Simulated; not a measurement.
# Pt4Cd4Ca4, a composed functional: a self-consistent calculation at fixed positions

Program: an electronic-structure code (development build), plane waves with its own PAW datasets. The cell is a known structure type with other elements put in, at an estimated volume. It was generated, and needn't be a real material.

## Input

Lengths are in Å, energies in eV and positions fractional. Keys for the starting density, mixing and convergence are left out.

```yaml
crystal:
  lattice:
    - [7.545135, 0.0, 0.0]
    - [0.0, 4.517004, 0.0]
    - [0.0, 0.0, 8.172834]
  atoms:
    - { symbol: Pt, position: [0.78928, 0.25, 0.38355] }
    - { symbol: Pt, position: [0.71072, 0.75, 0.88355] }
    - { symbol: Pt, position: [0.28928, 0.25, 0.11645] }
    - { symbol: Pt, position: [0.21072, 0.75, 0.61645] }
    - { symbol: Cd, position: [0.1446, 0.25, 0.4346] }
    - { symbol: Cd, position: [0.3554, 0.75, 0.9346] }
    - { symbol: Cd, position: [0.6446, 0.25, 0.0654] }
    - { symbol: Cd, position: [0.8554, 0.75, 0.5654] }
    - { symbol: Ca, position: [0.4796, 0.75, 0.3234] }
    - { symbol: Ca, position: [0.0204, 0.25, 0.8234] }
    - { symbol: Ca, position: [0.9796, 0.75, 0.1766] }
    - { symbol: Ca, position: [0.5204, 0.25, 0.6766] }
kpoints:
  mp_grid: { grid: [3, 4, 3], shift: [0.0, 0.5, 0.5] }
magnetization:
  spin_polarized: false
scf:
  occupations: { method: fermi_dirac }
  lower_state_search: "off"
hamiltonian:
  pseudopotentials: { kind: paw }
  xc: { exchange: slater, correlation: pbe }
basis:
  ecutwfc: 420
```

## Result

- Free energy: -87880.1193 eV per cell, -7323.3433 eV per atom (its zero depends on the PAW datasets)
- Energy extrapolated to zero smearing: -87880.0560 eV per cell
- Valence electrons: 192
- k-points at the start of the run: 8
- Spin: not polarised

Electrons near each atom are the smooth valence density's integral over a sphere (radii in Å: Pt 1.40, Cd 1.40, Ca 1.40). The spheres may overlap, only waves up to 11 Å⁻¹ are summed, and the values aren't ionic charges.

| Atom | Electrons |
|---|---|
| Pt 1 | 16.89 |
| Pt 2 | 16.89 |
| Pt 3 | 16.89 |
| Pt 4 | 16.89 |
| Cd 5 | 18.85 |
| Cd 6 | 18.85 |
| Cd 7 | 18.85 |
| Cd 8 | 18.85 |
| Ca 9 | 8.39 |
| Ca 10 | 8.39 |
| Ca 11 | 8.39 |
| Ca 12 | 8.39 |

Long-wave Fourier components of the smooth valence density, as its integral over the cell times exp(-iG·r), in electrons:

| h k l | d, Å | Re | Im |
|---|---|---|---|
| 1 0 1 | 5.544 | -36.6 | 0.00 |
| 1 0 -1 | 5.544 | -36.6 | 0.00 |
| 0 0 2 | 4.086 | 32.2 | 0.00 |
| 0 1 1 | 3.953 | -36.4 | 0.00 |
| 0 1 -1 | 3.953 | 36.4 | 0.00 |
| 2 0 0 | 3.773 | -35.3 | 0.00 |
| 1 0 2 | 3.593 | -11.3 | 0.00 |
| 1 0 -2 | 3.593 | 11.3 | 0.00 |
| 1 1 1 | 3.502 | 5.61 | 0.00 |
| 1 1 -1 | 3.502 | 5.61 | 0.00 |
| 1 -1 1 | 3.502 | -5.61 | 0.00 |
| 1 -1 -1 | 3.502 | -5.61 | 0.00 |
| 2 0 1 | 3.425 | -1.59 | 0.00 |
| 2 0 -1 | 3.425 | 1.59 | 0.00 |

This state isn't known to be the ground state.
